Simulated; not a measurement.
# Sn11O24, PBE: a self-consistent calculation at fixed positions

Program: an electronic-structure code (development build), plane waves with its own PAW datasets. The cell is a crystal's, with a point defect. It was generated, and needn't be a real material.

## Input

Lengths are in Å, energies in eV and positions fractional. Keys for the starting density, mixing and convergence are left out.

```yaml
crystal:
  lattice:
    - [4.80102319, 4.80102319, 0.0]
    - [-4.80102319, 4.80102319, 0.0]
    - [0.0, 0.0, 9.50602592]
  atoms:
    - { symbol: Sn, position: [0.0, 0.0, 0.333333333] }
    - { symbol: Sn, position: [0.0, 0.0, 0.666666667] }
    - { symbol: Sn, position: [0.5, 0.5, 0.0] }
    - { symbol: Sn, position: [0.5, 0.5, 0.333333333] }
    - { symbol: Sn, position: [0.5, 0.5, 0.666666667] }
    - { symbol: Sn, position: [0.5, 0.0, 0.166666667] }
    - { symbol: Sn, position: [0.5, 0.0, 0.5] }
    - { symbol: Sn, position: [0.5, 0.0, 0.833333333] }
    - { symbol: Sn, position: [0.0, 0.5, 0.166666667] }
    - { symbol: Sn, position: [0.0, 0.5, 0.5] }
    - { symbol: Sn, position: [0.0, 0.5, 0.833333333] }
    - { symbol: O, position: [0.304, 0.0, 0.0], spin: 0.6667 }
    - { symbol: O, position: [0.304, 0.0, 0.333333333] }
    - { symbol: O, position: [0.304, 0.0, 0.666666667] }
    - { symbol: O, position: [0.804, 0.5, 0.0] }
    - { symbol: O, position: [0.804, 0.5, 0.333333333] }
    - { symbol: O, position: [0.804, 0.5, 0.666666667] }
    - { symbol: O, position: [0.696, 0.0, 0.0], spin: 0.6667 }
    - { symbol: O, position: [0.696, 0.0, 0.333333333] }
    - { symbol: O, position: [0.696, 0.0, 0.666666667] }
    - { symbol: O, position: [0.196, 0.5, 0.0] }
    - { symbol: O, position: [0.196, 0.5, 0.333333333] }
    - { symbol: O, position: [0.196, 0.5, 0.666666667] }
    - { symbol: O, position: [0.5, 0.696, 0.166666667] }
    - { symbol: O, position: [0.5, 0.696, 0.5] }
    - { symbol: O, position: [0.5, 0.696, 0.833333333] }
    - { symbol: O, position: [0.0, 0.196, 0.166666667], spin: 0.6667 }
    - { symbol: O, position: [0.0, 0.196, 0.5] }
    - { symbol: O, position: [0.0, 0.196, 0.833333333], spin: 0.6667 }
    - { symbol: O, position: [0.5, 0.304, 0.166666667] }
    - { symbol: O, position: [0.5, 0.304, 0.5] }
    - { symbol: O, position: [0.5, 0.304, 0.833333333] }
    - { symbol: O, position: [0.0, 0.804, 0.166666667], spin: 0.6667 }
    - { symbol: O, position: [0.0, 0.804, 0.5] }
    - { symbol: O, position: [0.0, 0.804, 0.833333333], spin: 0.6667 }
kpoints:
  mp_grid: { grid: [3, 3, 2], shift: [0.0, 0.0, 0.5] }
magnetization:
  spin_polarized: true
scf:
  occupations: { method: fermi_dirac }
hamiltonian:
  pseudopotentials: { kind: paw }
  xc: pbe
basis:
  ecutwfc: 420
```

## Result

- Free energy: -79871.5089 eV per cell, -2282.0431 eV per atom (its zero depends on the PAW datasets)
- Energy extrapolated to zero smearing: -79871.3221 eV per cell
- Valence electrons: 298
- k-points at the start of the run: 4
- Spin: collinear

Electrons near each atom are the smooth valence density's integral over a sphere (radii in Å: Sn 1.40, O 0.95). The spheres may overlap, only waves up to 11 Å⁻¹ are summed, and the values aren't ionic charges. The spin moments are the program's own, from other spheres that don't overlap.

| Atom | Electrons | Spin moment, μB |
|---|---|---|
| Sn 1 | 12.67 | 0.00 |
| Sn 2 | 12.67 | 0.00 |
| Sn 3 | 12.68 | 0.00 |
| Sn 4 | 12.69 | 0.00 |
| Sn 5 | 12.69 | 0.00 |
| Sn 6 | 12.69 | 0.00 |
| Sn 7 | 12.69 | 0.00 |
| Sn 8 | 12.69 | 0.00 |
| Sn 9 | 12.70 | 0.00 |
| Sn 10 | 12.68 | 0.00 |
| Sn 11 | 12.70 | 0.00 |
| O 12 | 5.51 | 0.55 |
| O 13 | 5.76 | 0.03 |
| O 14 | 5.76 | 0.03 |
| O 15 | 5.75 | 0.04 |
| O 16 | 5.76 | 0.04 |
| O 17 | 5.76 | 0.04 |
| O 18 | 5.51 | 0.55 |
| O 19 | 5.76 | 0.03 |
| O 20 | 5.76 | 0.03 |
| O 21 | 5.75 | 0.04 |
| O 22 | 5.76 | 0.04 |
| O 23 | 5.76 | 0.04 |
| O 24 | 5.76 | 0.02 |
| O 25 | 5.76 | 0.01 |
| O 26 | 5.76 | 0.02 |
| O 27 | 5.53 | 0.50 |
| O 28 | 5.76 | 0.01 |
| O 29 | 5.53 | 0.50 |
| O 30 | 5.76 | 0.02 |
| O 31 | 5.76 | 0.01 |
| O 32 | 5.76 | 0.02 |
| O 33 | 5.53 | 0.50 |
| O 34 | 5.76 | 0.01 |
| O 35 | 5.53 | 0.50 |

Long-wave Fourier components of the smooth valence density, as its integral over the cell times exp(-iG·r), in electrons:

| h k l | d, Å | Re | Im |
|---|---|---|---|
| 0 0 1 | 9.506 | -12.9 | 0.00 |
| 0 1 0 | 6.790 | -12.1 | 0.00 |
| 1 0 0 | 6.790 | -12.0 | 0.00 |
| 0 1 1 | 5.525 | -11.4 | 0.00 |
| 0 1 -1 | 5.525 | -11.4 | 0.00 |
| 1 0 1 | 5.525 | -11.3 | 0.00 |
| 1 0 -1 | 5.525 | -11.3 | 0.00 |
| 1 1 0 | 4.801 | -10.7 | 0.00 |
| 1 -1 0 | 4.801 | -10.7 | 0.00 |
| 0 0 2 | 4.753 | -10.5 | 0.00 |
| 1 1 1 | 4.285 | -10.1 | 0.00 |
| 1 1 -1 | 4.285 | -10.1 | 0.00 |
| 1 -1 1 | 4.285 | -10.1 | 0.00 |
| 1 -1 -1 | 4.285 | -10.1 | 0.00 |

This state isn't known to be the ground state.
